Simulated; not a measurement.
# Ag2Be4, a composed functional: a self-consistent calculation at fixed positions

Program: an electronic-structure code (development build), plane waves with its own PAW datasets. The cell matches entry 1509229 of the Crystallography Open Database, at 1.032 times its volume per atom.

## Input

Lengths are in Å, energies in eV and positions fractional. Keys for the starting density, mixing and convergence are left out.

```yaml
crystal:
  lattice:
    - [0.0, 3.183408, 3.183408]
    - [3.183408, 0.0, 3.183408]
    - [3.183408, 3.183408, 0.0]
  atoms:
    - { symbol: Ag, position: [0.0, 0.0, 0.0] }
    - { symbol: Ag, position: [0.25, 0.25, 0.25] }
    - { symbol: Be, position: [0.625, 0.625, 0.625] }
    - { symbol: Be, position: [0.125, 0.625, 0.625] }
    - { symbol: Be, position: [0.625, 0.625, 0.125] }
    - { symbol: Be, position: [0.625, 0.125, 0.625] }
kpoints:
  mp_grid: { grid: [5, 5, 5], shift: [0.0, 0.0, 0.0] }
magnetization:
  spin_polarized: false
scf:
  occupations: { method: fermi_dirac }
  lower_state_search: "off"
hamiltonian:
  pseudopotentials: { kind: paw }
  xc: { exchange: pbe, correlation: lyp }
basis:
  ecutwfc: 420
```

## Result

- Free energy: -15544.2279 eV per cell, -2590.7046 eV per atom (its zero depends on the PAW datasets)
- Energy extrapolated to zero smearing: -15544.2030 eV per cell
- Valence electrons: 46
- k-points at the start of the run: 10
- Spin: not polarised

Electrons near each atom are the smooth valence density's integral over a sphere (radii in Å: Ag 1.40, Be 1.31). The spheres may overlap, only waves up to 11 Å⁻¹ are summed, and the values aren't ionic charges.

| Atom | Electrons |
|---|---|
| Ag 1 | 18.36 |
| Ag 2 | 18.36 |
| Be 3 | 2.14 |
| Be 4 | 2.14 |
| Be 5 | 2.14 |
| Be 6 | 2.14 |

Long-wave Fourier components of the smooth valence density, as its integral over the cell times exp(-iG·r), in electrons:

| h k l | d, Å | Re | Im |
|---|---|---|---|
| 0 1 0 | 3.676 | 13.0 | -13.0 |
| 1 0 0 | 3.676 | 13.0 | -13.0 |
| 1 1 1 | 3.676 | 13.0 | 13.0 |
| 0 0 1 | 3.676 | 13.0 | -13.0 |
| 1 2 1 | 2.251 | 19.4 | 0.00 |
| 2 1 1 | 2.251 | 19.4 | 0.00 |
| 0 1 -1 | 2.251 | 19.4 | 0.00 |
| 1 0 -1 | 2.251 | 19.4 | 0.00 |
| 1 1 2 | 2.251 | 19.4 | 0.00 |
| 1 -1 0 | 2.251 | 19.4 | 0.00 |
| 0 2 1 | 1.920 | 7.81 | 7.81 |
| 1 2 2 | 1.920 | 7.81 | -7.81 |
| 2 0 1 | 1.920 | 7.81 | 7.81 |
| 2 1 2 | 1.920 | 7.81 | -7.81 |

This state isn't known to be the ground state.
